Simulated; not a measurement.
# Co2Cl2O6, r2SCAN +U: a self-consistent calculation at fixed positions

Program: an electronic-structure code (development build), plane waves with its own PAW datasets. The cell is a known structure type with other elements put in, at an estimated volume. It was generated, and needn't be a real material.

## Input

Lengths are in Å, energies in eV and positions fractional. Keys for the starting density, mixing and convergence are left out.

```yaml
crystal:
  lattice:
    - [5.05807374, 0.0, 0.0]
    - [-2.52903687, 4.38042254, 0.0]
    - [-2.52903687, 1.46014085, 5.50623055]
  atoms:
    - { symbol: Co, position: [0.0, 0.0, 0.0] }
    - { symbol: Co, position: [0.5, 0.5, 0.5] }
    - { symbol: Cl, position: [0.25, 0.75, 0.75] }
    - { symbol: Cl, position: [0.75, 0.25, 0.25] }
    - { symbol: O, position: [0.5264, 0.75, 0.75] }
    - { symbol: O, position: [0.25, 0.0264, 0.75] }
    - { symbol: O, position: [0.9736, 0.4736, 0.75] }
    - { symbol: O, position: [0.4736, 0.25, 0.25] }
    - { symbol: O, position: [0.75, 0.9736, 0.25] }
    - { symbol: O, position: [0.0264, 0.5264, 0.25] }
kpoints:
  mp_grid: { grid: [4, 4, 3], shift: [0.0, 0.0, 0.0] }
magnetization:
  spin_polarized: false
scf:
  occupations: { method: fermi_dirac }
  lower_state_search: "off"
hamiltonian:
  pseudopotentials: { kind: paw }
  xc: r2scan
  hubbard:
    projectors: all-electron-ortho-atomic
    sites: [{ species: Co, l: d, u_eff: 4.81 }]
basis:
  ecutwfc: 500
```

## Result

- Free energy: -15808.3384 eV per cell, -1580.8338 eV per atom (its zero depends on the PAW datasets)
- Energy extrapolated to zero smearing: -15808.2083 eV per cell
- Valence electrons: 84
- k-points at the start of the run: 17
- Spin: not polarised

Electrons near each atom are the smooth valence density's integral over a sphere (radii in Å: Co 1.39, Cl 1.28, O 0.95). The spheres may overlap, only waves up to 11 Å⁻¹ are summed, and the values aren't ionic charges.

| Atom | Electrons |
|---|---|
| Co 1 | 15.96 |
| Co 2 | 15.96 |
| Cl 3 | 10.45 |
| Cl 4 | 10.45 |
| O 5 | 6.06 |
| O 6 | 6.06 |
| O 7 | 6.06 |
| O 8 | 6.06 |
| O 9 | 6.06 |
| O 10 | 6.06 |

Eigenvalues of the Hubbard occupation matrices (for one spin):

- Co 1 3d: 0.45 0.45 0.99 0.99 0.99
- Co 2 3d: 0.45 0.45 0.99 0.99 0.99

Long-wave Fourier components of the smooth valence density, as its integral over the cell times exp(-iG·r), in electrons:

| h k l | d, Å | Re | Im |
|---|---|---|---|
| 1 0 -1 | 3.870 | 12.6 | 0.00 |
| 1 -1 0 | 3.870 | 12.6 | 0.00 |
| 0 1 1 | 3.870 | 12.6 | 0.00 |
| 0 1 -1 | 3.005 | 37.3 | 0.00 |
| 1 0 1 | 3.005 | 37.3 | 0.00 |
| 1 -1 -2 | 3.005 | 37.3 | 0.00 |
| 0 0 2 | 2.753 | -5.98 | 0.00 |
| 1 1 0 | 2.529 | 18.1 | 0.00 |
| 2 -1 -1 | 2.529 | 18.1 | 0.00 |
| 1 -2 -1 | 2.529 | 18.1 | 0.00 |
| 1 1 1 | 2.298 | 16.4 | 0.00 |
| 1 1 -1 | 2.298 | -16.4 | 0.00 |
| 2 -1 0 | 2.298 | -16.4 | 0.00 |
| 2 -1 -2 | 2.298 | 16.4 | 0.00 |

A later search on this cell and these settings reached a state 102 meV per atom lower, so the state above isn't the ground state.
